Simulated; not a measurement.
# Fe2Ag4S8Sb2, PBE with on-site exact exchange: a self-consistent calculation at fixed positions

Program: an electronic-structure code (development build), plane waves with its own PAW datasets. The cell is a known structure type with other elements put in, at an estimated volume. It was generated, and needn't be a real material.

## Input

Lengths are in Å, energies in eV and positions fractional. Keys for the starting density, mixing and convergence are left out.

```yaml
crystal:
  lattice:
    - [-3.3217789, 3.3217789, 4.07045682]
    - [6.6435578, -6.6435578, 8.14091364]
    - [3.3217789, 3.3217789, -4.07045682]
  atoms:
    - { symbol: Fe, position: [0.0, 0.0, 0.0], spin: 4.0 }
    - { symbol: Fe, position: [0.0, 0.5, 0.0], spin: 4.0 }
    - { symbol: Ag, position: [0.75, 0.125, 0.5] }
    - { symbol: Ag, position: [0.75, 0.625, 0.5] }
    - { symbol: Ag, position: [0.25, 0.375, 0.5] }
    - { symbol: Ag, position: [0.25, 0.875, 0.5] }
    - { symbol: S, position: [0.857, 0.2295, 0.0] }
    - { symbol: S, position: [0.857, 0.7295, 0.0] }
    - { symbol: S, position: [0.541, 0.2705, 0.398] }
    - { symbol: S, position: [0.541, 0.7705, 0.398] }
    - { symbol: S, position: [0.459, 0.4285, 0.0] }
    - { symbol: S, position: [0.459, 0.9285, 0.0] }
    - { symbol: S, position: [0.143, 0.0715, 0.602] }
    - { symbol: S, position: [0.143, 0.5715, 0.602] }
    - { symbol: Sb, position: [0.5, 0.25, 0.0] }
    - { symbol: Sb, position: [0.5, 0.75, 0.0] }
kpoints:
  mp_grid: { grid: [4, 2, 4], shift: [0.0, 0.0, 0.0] }
magnetization:
  spin_polarized: true
scf:
  occupations: { method: gaussian, width: 0.0163 }
hamiltonian:
  pseudopotentials: { kind: paw }
  xc: pbe
  hubbard:
    projectors: all-electron-ortho-atomic
    sites: [{ species: Fe, l: d, exx: { coeff: 0.18 } }]
basis:
  ecutwfc: 420
```

## Result

- Free energy: -59492.6569 eV per cell, -3718.2911 eV per atom (its zero depends on the PAW datasets)
- Energy extrapolated to zero smearing: -59492.6563 eV per cell
- Valence electrons: 186
- k-points at the start of the run: 20 (the crystal's symmetry wasn't imposed)
- Spin: collinear
- Total spin moment of the cell: about 9.2 μB

Electrons near each atom are the smooth valence density's integral over a sphere (radii in Å: Fe 1.40, Ag 1.40, S 1.32, Sb 1.40). The spheres may overlap, only waves up to 11 Å⁻¹ are summed, and the values aren't ionic charges. The spin moments are the program's own, from other spheres that don't overlap.

| Atom | Electrons | Spin moment, μB |
|---|---|---|
| Fe 1 | 14.54 | 4.12 |
| Fe 2 | 14.54 | 4.12 |
| Ag 3 | 18.10 | 0.01 |
| Ag 4 | 18.10 | 0.01 |
| Ag 5 | 18.10 | 0.01 |
| Ag 6 | 18.10 | 0.01 |
| S 7 | 5.45 | 0.03 |
| S 8 | 5.45 | 0.03 |
| S 9 | 5.45 | 0.03 |
| S 10 | 5.45 | 0.03 |
| S 11 | 5.45 | 0.03 |
| S 12 | 5.45 | 0.03 |
| S 13 | 5.45 | 0.03 |
| S 14 | 5.45 | 0.03 |
| Sb 15 | 13.58 | 0.01 |
| Sb 16 | 13.58 | 0.01 |

Long-wave Fourier components of the smooth valence density, as its integral over the cell times exp(-iG·r), in electrons:

| h k l | d, Å | Re | Im |
|---|---|---|---|
| 0 2 0 | 5.147 | -2.61 | 0.00 |
| 0 2 -1 | 5.147 | -2.61 | 0.00 |
| 1 0 0 | 5.147 | -2.61 | 0.00 |
| 1 0 -1 | 5.147 | -2.61 | 0.00 |
| 0 0 1 | 4.698 | -9.94 | 0.00 |
| 1 -2 0 | 4.698 | -9.94 | 0.00 |
| 1 2 -1 | 4.071 | -25.1 | 0.00 |
| 1 -2 1 | 3.322 | 77.1 | 0.00 |
| 1 -2 -1 | 3.322 | 77.1 | 0.00 |
| 0 4 -1 | 3.076 | 91.1 | 18.2 |
| 1 2 0 | 3.076 | 91.1 | -18.2 |
| 1 2 -2 | 3.076 | 91.1 | -18.2 |
| 2 0 -1 | 3.076 | 91.1 | 18.2 |
| 0 2 1 | 2.791 | 7.58 | 9.06 |

This state isn't known to be the ground state.
